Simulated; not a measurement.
# BiLuI2, r2SCAN: a self-consistent calculation at fixed positions

Program: an electronic-structure code (development build), plane waves with its own PAW datasets. The cell is a known structure type with other elements put in, then strained and with its atoms displaced. It was generated, and needn't be a real material.

## Input

Lengths are in Å, energies in eV and positions fractional. Keys for the starting density, mixing and convergence are left out.

```yaml
crystal:
  lattice:
    - [4.536926, -0.010383, -0.035305]
    - [-2.277455, 3.990863, 0.002269]
    - [-2.335012, 1.301771, 8.175302]
  atoms:
    - { symbol: Bi, position: [0.483005, 0.465894, 0.48447] }
    - { symbol: Lu, position: [0.05092, 0.013748, 0.007028] }
    - { symbol: I, position: [0.211427, 0.806675, 0.684297] }
    - { symbol: I, position: [0.683602, 0.248369, 0.273788] }
kpoints:
  mp_grid: { grid: [5, 5, 3], shift: [0.5, 0.5, 0.5] }
magnetization:
  spin_polarized: false
scf:
  occupations: { method: cold, width: 0.1911 }
  lower_state_search: "off"
hamiltonian:
  pseudopotentials: { kind: paw }
  xc: r2scan
basis:
  ecutwfc: 500
```

## Result

- Free energy: -42208.7157 eV per cell, -10552.1789 eV per atom (its zero depends on the PAW datasets)
- Energy extrapolated to zero smearing: -42208.7168 eV per cell
- Valence electrons: 74
- k-points at the start of the run: 38
- Spin: not polarised

Electrons near each atom are the smooth valence density's integral over a sphere (radii in Å: Bi 1.40, Lu 1.40, I 1.40). The spheres may overlap, only waves up to 11 Å⁻¹ are summed, and the values aren't ionic charges.

| Atom | Electrons |
|---|---|
| Bi 1 | 12.87 |
| Lu 2 | 22.57 |
| I 3 | 15.09 |
| I 4 | 15.12 |

Long-wave Fourier components of the smooth valence density, as its integral over the cell times exp(-iG·r), in electrons:

| h k l | d, Å | Re | Im |
|---|---|---|---|
| 0 0 1 | 8.162 | 1.24 | -3.48 |
| 0 0 2 | 4.081 | 9.36 | -5.30 |
| 0 1 0 | 3.939 | 13.9 | -4.59 |
| 1 -1 -1 | 3.906 | 13.3 | 0.08 |
| 1 0 0 | 3.874 | 6.39 | -7.85 |
| 0 1 1 | 3.781 | 4.41 | 1.45 |
| 1 0 -1 | 3.765 | 6.22 | -9.50 |
| 1 -1 0 | 3.749 | 7.30 | -16.8 |
| 0 1 -1 | 3.352 | 45.6 | -5.68 |
| 1 -1 -2 | 3.334 | 45.2 | -0.50 |
| 1 0 1 | 3.284 | 44.1 | 4.87 |
| 1 0 -2 | 3.094 | 21.3 | -2.43 |
| 0 1 2 | 3.079 | 17.2 | -5.60 |
| 1 -1 1 | 3.060 | 14.6 | -0.24 |

This state isn't known to be the ground state.
